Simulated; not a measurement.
# O2Lu2I2, a composed functional: a self-consistent calculation at fixed positions

Program: an electronic-structure code (development build), plane waves with its own PAW datasets. The cell is a known structure type with other elements put in, at an estimated volume. It was generated, and needn't be a real material.

## Input

Lengths are in Å, energies in eV and positions fractional. Keys for the starting density, mixing and convergence are left out.

```yaml
crystal:
  lattice:
    - [4.122564, 0.0, 0.0]
    - [0.0, 4.122564, 0.0]
    - [0.0, 0.0, 9.355402]
  atoms:
    - { symbol: O, position: [0.0, 0.0, 0.0] }
    - { symbol: O, position: [0.5, 0.5, 0.0] }
    - { symbol: Lu, position: [0.0, 0.5, 0.1311] }
    - { symbol: Lu, position: [0.5, 0.0, 0.8689] }
    - { symbol: I, position: [0.0, 0.5, 0.6699] }
    - { symbol: I, position: [0.5, 0.0, 0.3301] }
kpoints:
  mp_grid: { grid: [5, 5, 2], shift: [0.5, 0.5, 0.5] }
magnetization:
  spin_polarized: false
scf:
  occupations: { method: methfessel_paxton, width: 0.0161 }
  lower_state_search: "off"
hamiltonian:
  pseudopotentials: { kind: paw }
  xc:
    exchange: { pbe: { weight: 1.0, kappa: 0.856, mu: 0.1301 } }
    correlation: { pbe: { weight: 1.0, beta: 0.0876 } }
basis:
  ecutwfc: 420
```

## Result

- Free energy: -45163.2189 eV per cell, -7527.2031 eV per atom (its zero depends on the PAW datasets)
- Energy extrapolated to zero smearing: -45163.2189 eV per cell
- Valence electrons: 96
- k-points at the start of the run: 6
- Spin: not polarised

Electrons near each atom are the smooth valence density's integral over a sphere (radii in Å: O 0.95, Lu 1.40, I 1.40). The spheres may overlap, only waves up to 11 Å⁻¹ are summed, and the values aren't ionic charges.

| Atom | Electrons |
|---|---|
| O 1 | 5.59 |
| O 2 | 5.59 |
| Lu 3 | 22.64 |
| Lu 4 | 22.64 |
| I 5 | 15.07 |
| I 6 | 15.07 |

Long-wave Fourier components of the smooth valence density, as its integral over the cell times exp(-iG·r), in electrons:

| h k l | d, Å | Re | Im |
|---|---|---|---|
| 0 0 1 | 9.355 | 28.5 | 0.00 |
| 0 0 2 | 4.678 | -6.48 | 0.00 |
| 0 1 1 | 3.772 | 0.00 | 6.94 |
| 0 1 -1 | 3.772 | 0.00 | -6.94 |
| 1 0 1 | 3.772 | 0.00 | -6.94 |
| 1 0 -1 | 3.772 | 0.00 | 6.94 |
| 0 0 3 | 3.119 | 2.58 | 0.00 |
| 0 1 2 | 3.093 | 0.00 | 52.3 |
| 0 1 -2 | 3.093 | 0.00 | -52.3 |
| 1 0 2 | 3.093 | 0.00 | -52.3 |
| 1 0 -2 | 3.093 | 0.00 | 52.3 |
| 1 1 0 | 2.915 | -44.4 | 0.00 |
| 1 -1 0 | 2.915 | -44.4 | 0.00 |
| 1 1 1 | 2.783 | -4.62 | 0.00 |

This state isn't known to be the ground state.
